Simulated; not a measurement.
# C2O4, a composed functional: a self-consistent calculation at fixed positions

Program: an electronic-structure code (development build), plane waves with its own PAW datasets. The cell matches entry 1517802 of the Crystallography Open Database, at 0.989 times its volume per atom.

## Input

Lengths are in Å, energies in eV and positions fractional. Keys for the starting density, mixing and convergence are left out.

```yaml
crystal:
  lattice:
    - [-1.76942444, 1.76942444, 2.94840971]
    - [1.76942444, -1.76942444, 2.94840971]
    - [1.76942444, 1.76942444, -2.94840971]
  atoms:
    - { symbol: C, position: [0.0, 0.0, 0.0] }
    - { symbol: C, position: [0.75, 0.25, 0.5] }
    - { symbol: O, position: [0.375, 0.339, 0.464] }
    - { symbol: O, position: [0.661, 0.125, 0.036] }
    - { symbol: O, position: [0.875, 0.911, 0.536] }
    - { symbol: O, position: [0.089, 0.625, 0.964] }
kpoints:
  mp_grid: { grid: [6, 6, 7], shift: [0.5, 0.5, 0.5] }
magnetization:
  spin_polarized: false
scf:
  occupations: { method: gaussian, width: 0.118 }
  lower_state_search: "off"
hamiltonian:
  pseudopotentials: { kind: paw }
  xc: { exchange: { rpw86: 0.67, rpbe: 0.33 }, correlation: lyp }
basis:
  ecutwfc: 420
```

## Result

- Free energy: -2790.2970 eV per cell, -465.0495 eV per atom (its zero depends on the PAW datasets)
- Energy extrapolated to zero smearing: -2790.2970 eV per cell
- Valence electrons: 32
- k-points at the start of the run: 75
- Spin: not polarised

Electrons near each atom are the smooth valence density's integral over a sphere (radii in Å: C 1.06, O 0.95). The spheres may overlap, only waves up to 11 Å⁻¹ are summed, and the values aren't ionic charges.

| Atom | Electrons |
|---|---|
| C 1 | 5.74 |
| C 2 | 5.74 |
| O 3 | 6.15 |
| O 4 | 6.15 |
| O 5 | 6.15 |
| O 6 | 6.15 |

Long-wave Fourier components of the smooth valence density, as its integral over the cell times exp(-iG·r), in electrons:

| h k l | d, Å | Re | Im |
|---|---|---|---|
| 0 1 0 | 3.034 | 3.35 | -3.35 |
| 0 1 -1 | 3.034 | 3.35 | 3.35 |
| 1 0 0 | 3.034 | 3.35 | 3.35 |
| 1 0 -1 | 3.034 | 3.35 | -3.35 |
| 0 2 -1 | 1.908 | 2.10 | -11.3 |
| 1 1 0 | 1.908 | 2.10 | 11.3 |
| 1 1 -2 | 1.908 | 2.10 | 11.3 |
| 2 0 -1 | 1.908 | 2.10 | -11.3 |
| 1 -1 1 | 1.769 | -8.08 | 0.00 |
| 1 -1 -1 | 1.769 | -8.08 | 0.00 |
| 1 2 -1 | 1.718 | -0.06 | -0.06 |
| 1 2 -2 | 1.718 | -0.06 | 0.06 |
| 2 1 -1 | 1.718 | -0.06 | 0.06 |
| 2 1 -2 | 1.718 | -0.06 | -0.06 |

This state isn't known to be the ground state.
